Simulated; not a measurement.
# Eu4F12, PBE: a self-consistent calculation at fixed positions

Program: an electronic-structure code (development build), plane waves with its own PAW datasets. The cell is strained, with displaced atoms. It was generated, and needn't be a real material.

## Input

Lengths are in Å, energies in eV and positions fractional. Keys for the starting density, mixing and convergence are left out.

```yaml
crystal:
  lattice:
    - [6.377163, 0.055812, 0.007417]
    - [0.059161, 6.823429, -0.015837]
    - [0.004923, -0.009918, 4.264979]
  atoms:
    - { symbol: Eu, position: [0.364641, 0.257798, 0.084269] }
    - { symbol: Eu, position: [0.143313, 0.7385, 0.542049] }
    - { symbol: Eu, position: [0.90803, 0.249345, 0.425009] }
    - { symbol: Eu, position: [0.649051, 0.735483, 0.931202] }
    - { symbol: F, position: [0.533617, 0.246553, 0.505152] }
    - { symbol: F, position: [0.984907, 0.743965, 0.091378] }
    - { symbol: F, position: [0.997776, 0.245842, 0.9304] }
    - { symbol: F, position: [0.500107, 0.750792, 0.37256] }
    - { symbol: F, position: [0.178367, 0.072647, 0.436052] }
    - { symbol: F, position: [0.330087, 0.954068, 0.872879] }
    - { symbol: F, position: [0.651849, 0.433211, 0.114744] }
    - { symbol: F, position: [0.833599, 0.567927, 0.602217] }
    - { symbol: F, position: [0.848518, 0.938692, 0.605388] }
    - { symbol: F, position: [0.704195, 0.039856, 0.084125] }
    - { symbol: F, position: [0.332629, 0.546157, 0.867851] }
    - { symbol: F, position: [0.163871, 0.397825, 0.372023] }
kpoints:
  mp_grid: { grid: [3, 3, 4], shift: [0.0, 0.5, 0.0] }
magnetization:
  spin_polarized: false
scf:
  occupations: { method: fermi_dirac }
  lower_state_search: "off"
hamiltonian:
  pseudopotentials: { kind: paw }
  xc: pbe
basis:
  ecutwfc: 420
```

## Result

- Free energy: -44763.2570 eV per cell, -2797.7036 eV per atom (its zero depends on the PAW datasets)
- Energy extrapolated to zero smearing: -44761.7942 eV per cell
- Valence electrons: 152
- k-points at the start of the run: 19
- Spin: not polarised

Electrons near each atom are the smooth valence density's integral over a sphere (radii in Å: Eu 1.40, F 0.96). The spheres may overlap, only waves up to 11 Å⁻¹ are summed, and the values aren't ionic charges.

| Atom | Electrons |
|---|---|
| Eu 1 | 15.07 |
| Eu 2 | 14.79 |
| Eu 3 | 15.14 |
| Eu 4 | 14.92 |
| F 5 | 6.76 |
| F 6 | 6.77 |
| F 7 | 6.78 |
| F 8 | 6.76 |
| F 9 | 6.81 |
| F 10 | 6.74 |
| F 11 | 6.79 |
| F 12 | 6.79 |
| F 13 | 6.76 |
| F 14 | 6.74 |
| F 15 | 6.78 |
| F 16 | 6.92 |

Long-wave Fourier components of the smooth valence density, as its integral over the cell times exp(-iG·r), in electrons:

| h k l | d, Å | Re | Im |
|---|---|---|---|
| 0 1 0 | 6.823 | -1.65 | -2.36 |
| 1 0 0 | 6.376 | 4.30 | -0.69 |
| 1 1 0 | 4.700 | -2.85 | -1.94 |
| 1 -1 0 | 4.619 | 7.68 | 2.77 |
| 0 0 1 | 4.265 | -2.03 | -5.97 |
| 0 1 -1 | 3.624 | 17.8 | -0.39 |
| 0 1 1 | 3.609 | -20.6 | 3.26 |
| 1 0 1 | 3.549 | -25.0 | 6.60 |
| 1 0 -1 | 3.541 | -23.3 | 3.52 |
| 0 2 0 | 3.411 | -33.4 | -1.28 |
| 2 0 0 | 3.188 | -3.79 | 0.75 |
| 1 1 -1 | 3.161 | -16.7 | 0.96 |
| 1 1 1 | 3.156 | -12.9 | 3.69 |
| 1 -1 1 | 3.141 | 18.0 | 0.65 |

This state isn't known to be the ground state.
